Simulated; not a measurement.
# LaMg2As2, a composed functional: a self-consistent calculation at fixed positions

Program: an electronic-structure code (development build), plane waves with its own PAW datasets. The cell is a known structure type with other elements put in, then strained and with its atoms displaced. It was generated, and needn't be a real material.

## Input

Lengths are in Å, energies in eV and positions fractional. Keys for the starting density, mixing and convergence are left out.

```yaml
crystal:
  lattice:
    - [2.130797, 3.720101, 0.025634]
    - [-2.279905, 3.806189, 0.083635]
    - [-0.095287, 0.103643, 7.230355]
  atoms:
    - { symbol: La, position: [0.936085, 0.046172, 0.979925] }
    - { symbol: Mg, position: [0.257864, 0.320028, 0.623808] }
    - { symbol: Mg, position: [0.593965, 0.685672, 0.353752] }
    - { symbol: As, position: [0.417035, 0.342619, 0.215819] }
    - { symbol: As, position: [0.664103, 0.598832, 0.779016] }
kpoints:
  mp_grid: { grid: [5, 5, 3], shift: [0.0, 0.5, 0.0] }
magnetization:
  spin_polarized: false
scf:
  occupations: { method: fermi_dirac, width: 0.0777 }
  lower_state_search: "off"
hamiltonian:
  pseudopotentials: { kind: paw }
  xc:
    exchange: { pbe: { weight: 1.0, kappa: 0.501, mu: 0.1849 } }
    correlation: { pbe: { weight: 1.0, beta: 0.0327 } }
basis:
  ecutwfc: 420
```

## Result

- Free energy: -19761.2209 eV per cell, -3952.2442 eV per atom (its zero depends on the PAW datasets)
- Energy extrapolated to zero smearing: -19761.1881 eV per cell
- Valence electrons: 61
- k-points at the start of the run: 38
- Spin: not polarised

Electrons near each atom are the smooth valence density's integral over a sphere (radii in Å: La 1.40, Mg 1.40, As 1.40). The spheres may overlap, only waves up to 11 Å⁻¹ are summed, and the values aren't ionic charges.

| Atom | Electrons |
|---|---|
| La 1 | 8.46 |
| Mg 2 | 8.94 |
| Mg 3 | 9.07 |
| As 4 | 14.33 |
| As 5 | 14.33 |

Long-wave Fourier components of the smooth valence density, as its integral over the cell times exp(-iG·r), in electrons:

| h k l | d, Å | Re | Im |
|---|---|---|---|
| 0 0 1 | 7.226 | 2.32 | 0.35 |
| 0 1 0 | 3.868 | -16.9 | -4.57 |
| 1 1 0 | 3.760 | -2.90 | -3.31 |
| 1 0 0 | 3.740 | -17.6 | 2.94 |
| 0 0 2 | 3.613 | -17.7 | 0.40 |
| 0 1 1 | 3.464 | 0.97 | -3.81 |
| 1 1 1 | 3.374 | 23.3 | -1.65 |
| 0 1 -1 | 3.359 | 10.5 | 0.65 |
| 1 0 -1 | 3.332 | 11.5 | -3.78 |
| 1 0 1 | 3.311 | -0.86 | 14.0 |
| 1 1 -1 | 3.298 | -2.81 | 7.22 |
| 0 1 2 | 2.690 | -1.45 | -0.08 |
| 1 1 2 | 2.643 | 20.0 | 7.39 |
| 1 0 -2 | 2.608 | 30.9 | -0.45 |

This state isn't known to be the ground state.
